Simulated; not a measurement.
# N5Br4Ru3Zn, r2SCAN: a self-consistent calculation at fixed positions

Program: an electronic-structure code (development build), plane waves with its own PAW datasets. The cell is a stack of two films. It was generated, and needn't be a real material.

## Input

Lengths are in Å, energies in eV and positions fractional. Keys for the starting density, mixing and convergence are left out.

```yaml
crystal:
  lattice:
    - [4.017217, 0.022384, -0.008358]
    - [-0.022384, -4.090761, 0.031965]
    - [-0.044274, -0.169323, 21.80959]
  atoms:
    - { symbol: "N", position: [0.253432, 0.831822, 0.046947] }
    - { symbol: "N", position: [0.272735, 0.942965, 0.255037] }
    - { symbol: "N", position: [0.252644, 0.857933, 0.439495] }
    - { symbol: "N", position: [0.232402, 0.883953, 0.651336] }
    - { symbol: Br, position: [0.715377, 0.447317, 0.147463] }
    - { symbol: Br, position: [0.660697, 0.389711, 0.337118] }
    - { symbol: Br, position: [0.774728, 0.406023, 0.558213] }
    - { symbol: Br, position: [0.674264, 0.378349, 0.751041] }
    - { symbol: Ru, position: [0.975544, 0.273507, 0.863095] }
    - { symbol: Ru, position: [0.455899, 0.350702, 0.943736] }
    - { symbol: Ru, position: [0.94014, 0.79787, 0.946673] }
    - { symbol: Zn, position: [0.378847, 0.8804, 0.860373] }
    - { symbol: "N", position: [0.915954, 0.314481, 0.941566] }
kpoints:
  mp_grid: { grid: [5, 5, 1], shift: [0.5, 0.5, 0.5] }
magnetization:
  spin_polarized: false
scf:
  occupations: { method: fermi_dirac, width: 0.1011 }
  lower_state_search: "off"
hamiltonian:
  pseudopotentials: { kind: paw }
  xc: r2scan
basis:
  ecutwfc: 500
```

## Result

- Free energy: -34058.4804 eV per cell, -2619.8831 eV per atom (its zero depends on the PAW datasets)
- Energy extrapolated to zero smearing: -34057.9149 eV per cell
- Valence electrons: 113
- k-points at the start of the run: 13
- Spin: not polarised

Electrons near each atom are the smooth valence density's integral over a sphere (radii in Å: N 1.02, Br 1.40, Ru 1.40, Zn 1.40). The spheres may overlap, only waves up to 11 Å⁻¹ are summed, and the values aren't ionic charges.

| Atom | Electrons |
|---|---|
| N 1 | 4.08 |
| N 2 | 3.94 |
| N 3 | 3.95 |
| N 4 | 3.96 |
| Br 5 | 5.70 |
| Br 6 | 5.66 |
| Br 7 | 5.68 |
| Br 8 | 5.90 |
| Ru 9 | 15.66 |
| Ru 10 | 15.37 |
| Ru 11 | 15.22 |
| Zn 12 | 11.37 |
| N 13 | 5.43 |

Long-wave Fourier components of the smooth valence density, as its integral over the cell times exp(-iG·r), in electrons:

| h k l | d, Å | Re | Im |
|---|---|---|---|
| 0 0 1 | 21.808 | 43.5 | 27.3 |
| 0 0 2 | 10.904 | 17.4 | 40.6 |
| 0 0 3 | 7.269 | -1.70 | 37.0 |
| 0 0 4 | 5.452 | -16.1 | 18.6 |
| 0 0 5 | 4.362 | -13.1 | 9.54 |
| 0 1 0 | 4.090 | -2.83 | -6.15 |
| 0 1 1 | 4.032 | 5.47 | -2.17 |
| 1 0 0 | 4.017 | 3.04 | -1.49 |
| 0 1 -1 | 4.009 | -7.38 | -4.57 |
| 1 0 -1 | 3.953 | 5.14 | -7.36 |
| 1 0 1 | 3.948 | 6.25 | 4.98 |
| 0 1 2 | 3.849 | 5.32 | 7.91 |
| 0 1 -2 | 3.810 | -11.0 | 1.81 |
| 1 0 -2 | 3.774 | 2.36 | -5.24 |

This state isn't known to be the ground state.
